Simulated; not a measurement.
# C2H4Cl2F2, a composed functional: a self-consistent calculation at fixed positions

Program: an electronic-structure code (development build), plane waves with its own PAW datasets. The cell is strained, with displaced atoms. It was generated, and needn't be a real material.

## Input

Lengths are in Å, energies in eV and positions fractional. Keys for the starting density, mixing and convergence are left out.

```yaml
crystal:
  lattice:
    - [6.612305, 0.063113, 0.005806]
    - [0.038681, 4.054762, 0.010627]
    - [-1.528436, -0.002409, 4.632225]
  atoms:
    - { symbol: C, position: [0.186859, 0.861997, 0.344205] }
    - { symbol: C, position: [0.800311, 0.345178, 0.647948] }
    - { symbol: H, position: [0.149411, 0.597901, 0.297339] }
    - { symbol: H, position: [0.8467, 0.106079, 0.7035] }
    - { symbol: H, position: [0.255777, 0.887847, 0.568819] }
    - { symbol: H, position: [0.726843, 0.373192, 0.422149] }
    - { symbol: Cl, position: [0.357597, 0.009168, 0.180892] }
    - { symbol: Cl, position: [0.624635, 0.507386, 0.813509] }
    - { symbol: F, position: [0.017061, 0.055577, 0.253323] }
    - { symbol: F, position: [0.990747, 0.508775, 0.732762] }
kpoints:
  mp_grid: { grid: [3, 5, 4], shift: [0.0, 0.0, 0.0] }
magnetization:
  spin_polarized: false
scf:
  occupations: { method: cold, width: 0.0469 }
  lower_state_search: "off"
hamiltonian:
  pseudopotentials: { kind: paw }
  xc:
    exchange: { pbe: { weight: 1.0, kappa: 0.588, mu: 0.1074 } }
    correlation: pbe
basis:
  ecutwfc: 420
```

## Result

- Free energy: -4251.4133 eV per cell, -425.1413 eV per atom (its zero depends on the PAW datasets)
- Energy extrapolated to zero smearing: -4251.4133 eV per cell
- Valence electrons: 40
- k-points at the start of the run: 31
- Spin: not polarised

Electrons near each atom are the smooth valence density's integral over a sphere (radii in Å: C 1.06, H 0.66, Cl 1.28, F 0.96). The spheres may overlap, only waves up to 11 Å⁻¹ are summed, and the values aren't ionic charges.

| Atom | Electrons |
|---|---|
| C 1 | 5.12 |
| C 2 | 4.89 |
| H 3 | 0.84 |
| H 4 | 0.96 |
| H 5 | 0.93 |
| H 6 | 0.91 |
| Cl 7 | 6.46 |
| Cl 8 | 6.39 |
| F 9 | 6.89 |
| F 10 | 6.81 |

Long-wave Fourier components of the smooth valence density, as its integral over the cell times exp(-iG·r), in electrons:

| h k l | d, Å | Re | Im |
|---|---|---|---|
| 1 0 0 | 6.280 | 8.44 | -0.68 |
| 0 0 1 | 4.633 | -2.08 | -0.08 |
| 1 0 -1 | 4.452 | 8.17 | 0.18 |
| 0 1 0 | 4.054 | -0.09 | -2.05 |
| 1 1 0 | 3.437 | 5.06 | -11.3 |
| 1 -1 0 | 3.376 | -4.67 | -8.16 |
| 1 0 1 | 3.272 | -14.1 | -0.80 |
| 2 0 0 | 3.140 | 4.73 | -1.06 |
| 2 0 -1 | 3.086 | 1.03 | -0.38 |
| 0 1 1 | 3.059 | 1.33 | -17.5 |
| 0 1 -1 | 3.043 | -0.34 | 17.8 |
| 1 1 -1 | 3.011 | -1.62 | 5.97 |
| 1 -1 -1 | 2.984 | 3.55 | 6.69 |
| 1 1 1 | 2.564 | -3.32 | -5.92 |

This state isn't known to be the ground state.
